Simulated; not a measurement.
# BaTl2Si2, r2SCAN0: a self-consistent calculation at fixed positions

Program: an electronic-structure code (development build), plane waves with its own PAW datasets. The cell is a crystal's, with a point defect. It was generated, and needn't be a real material.

## Input

Lengths are in Å, energies in eV and positions fractional. Keys for the starting density, mixing and convergence are left out.

```yaml
crystal:
  lattice:
    - [0.002874, 4.638488, 0.005085]
    - [4.654486, 0.002874, -0.003359]
    - [2.332679, 2.314628, -5.532087]
  atoms:
    - { symbol: Ba, position: [0.722454, 0.276674, 0.507013] }
    - { symbol: Tl, position: [0.238155, 0.765662, 0.506579] }
    - { symbol: Si, position: [0.40783, 0.36135, 0.239982] }
    - { symbol: Si, position: [0.635464, 0.632939, 0.73428] }
    - { symbol: Tl, position: [0.980247, 0.985073, 0.990479] }
kpoints:
  mp_grid: { grid: [3, 3, 2], shift: [0, 0, 0] }
magnetization:
  spin_polarized: false
scf:
  occupations: { method: fermi_dirac }
hamiltonian:
  pseudopotentials: { kind: paw }
  xc: r2scan0
basis:
  ecutwfc: 500
```

## Result

The hybrid ran on the mesh above. Its free energy and density were then corrected to a 4×4×3 mesh, by adding the change that an r2SCAN run showed between the two meshes.

- Free energy: -30149.6291 eV per cell, -6029.9258 eV per atom (its zero depends on the PAW datasets)
- Valence electrons: 44
- k-points at the start of the run: 10
- Spin: not polarised

Electrons near each atom are the smooth valence density's integral over a sphere (radii in Å: Ba 1.40, Tl 1.40, Si 1.40). The spheres may overlap, only waves up to 11 Å⁻¹ are summed, and the values aren't ionic charges.

| Atom | Electrons |
|---|---|
| Ba 1 | 7.79 |
| Tl 2 | 11.55 |
| Si 3 | 3.26 |
| Si 4 | 3.40 |
| Tl 5 | 11.22 |

Long-wave Fourier components of the smooth valence density, as its integral over the cell times exp(-iG·r), in electrons:

| h k l | d, Å | Re | Im |
|---|---|---|---|
| 0 0 1 | 5.533 | -7.15 | 1.36 |
| 0 1 1 | 4.293 | 5.87 | -2.54 |
| 0 1 0 | 4.288 | 6.33 | 4.43 |
| 1 0 0 | 4.281 | 5.66 | -2.02 |
| 1 0 1 | 4.274 | 6.78 | 5.47 |
| 1 1 1 | 3.288 | -1.59 | 2.57 |
| 1 -1 0 | 3.284 | -1.04 | -2.82 |
| 0 1 2 | 2.893 | 8.22 | 5.20 |
| 1 0 -1 | 2.890 | 7.80 | 3.66 |
| 0 1 -1 | 2.889 | 8.12 | -3.38 |
| 1 0 2 | 2.884 | 7.65 | -1.97 |
| 1 1 0 | 2.827 | 15.8 | 1.23 |
| 1 -1 -1 | 2.827 | 15.8 | 2.24 |
| 1 1 2 | 2.826 | 15.3 | 1.21 |

This state isn't known to be the ground state.
